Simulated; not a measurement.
# Mg3Cu, r2SCAN with spin-orbit coupling: a self-consistent calculation at fixed positions

Program: an electronic-structure code (development build), plane waves with its own PAW datasets. The cell is a known structure type with other elements put in, then strained and with its atoms displaced. It was generated, and needn't be a real material.

## Input

Lengths are in Å, energies in eV and positions fractional. Keys for the starting density, mixing and convergence are left out.

```yaml
crystal:
  lattice:
    - [0.063188, 3.426307, 3.434505]
    - [3.487671, 0.029278, 3.468414]
    - [3.468357, 3.440902, 0.048592]
  atoms:
    - { symbol: Mg, position: [0.257337, 0.285462, 0.191235] }
    - { symbol: Mg, position: [0.725852, 0.681563, 0.832523] }
    - { symbol: Mg, position: [0.481896, 0.394521, 0.579509] }
    - { symbol: Cu, position: [0.944519, 0.003836, 0.073921], spin: 1, spin_axis: [0.70988, 0.70426, 0.00995] }
kpoints:
  mp_grid: { grid: [5, 5, 5], shift: [0.0, 0.5, 0.5] }
magnetization:
  noncollinear: true
  spin_orbit: true
scf:
  occupations: { method: gaussian, width: 0.0456 }
hamiltonian:
  pseudopotentials: { kind: paw_fr }
  xc: r2scan
basis:
  ecutwfc: 500
```

## Result

- Free energy: -12407.5655 eV per cell, -3101.8914 eV per atom (its zero depends on the PAW datasets)
- Energy extrapolated to zero smearing: -12407.5651 eV per cell
- Valence electrons: 49
- k-points at the start of the run: 125
- Spin: spinor wavefunctions, with every site's spin moment under 0.01 μB

Electrons near each atom are the smooth valence density's integral over a sphere (radii in Å: Mg 1.40, Cu 1.40). The spheres may overlap, only waves up to 11 Å⁻¹ are summed, and the values aren't ionic charges.

| Atom | Electrons |
|---|---|
| Mg 1 | 8.94 |
| Mg 2 | 8.92 |
| Mg 3 | 8.96 |
| Cu 4 | 18.31 |

Long-wave Fourier components of the smooth valence density, as its integral over the cell times exp(-iG·r), in electrons:

| h k l | d, Å | Re | Im |
|---|---|---|---|
| 1 1 1 | 4.016 | 8.17 | -4.48 |
| 0 1 0 | 3.970 | 4.90 | -5.82 |
| 0 0 1 | 3.941 | 14.4 | -3.96 |
| 1 0 0 | 3.919 | 5.78 | 4.55 |
| 0 1 1 | 3.446 | 6.13 | -6.52 |
| 1 1 0 | 3.426 | 6.48 | 8.07 |
| 1 0 1 | 3.419 | 8.16 | -4.30 |
| 1 2 1 | 2.459 | 28.7 | 5.30 |
| 1 1 2 | 2.442 | 28.3 | -8.75 |
| 2 1 1 | 2.425 | 31.1 | 6.83 |
| 0 1 -1 | 2.415 | 23.2 | 12.9 |
| 1 -1 0 | 2.412 | 29.8 | 0.76 |
| 1 0 -1 | 2.401 | 24.8 | 14.4 |
| 1 2 2 | 2.097 | 5.75 | -9.27 |

This state isn't known to be the ground state.
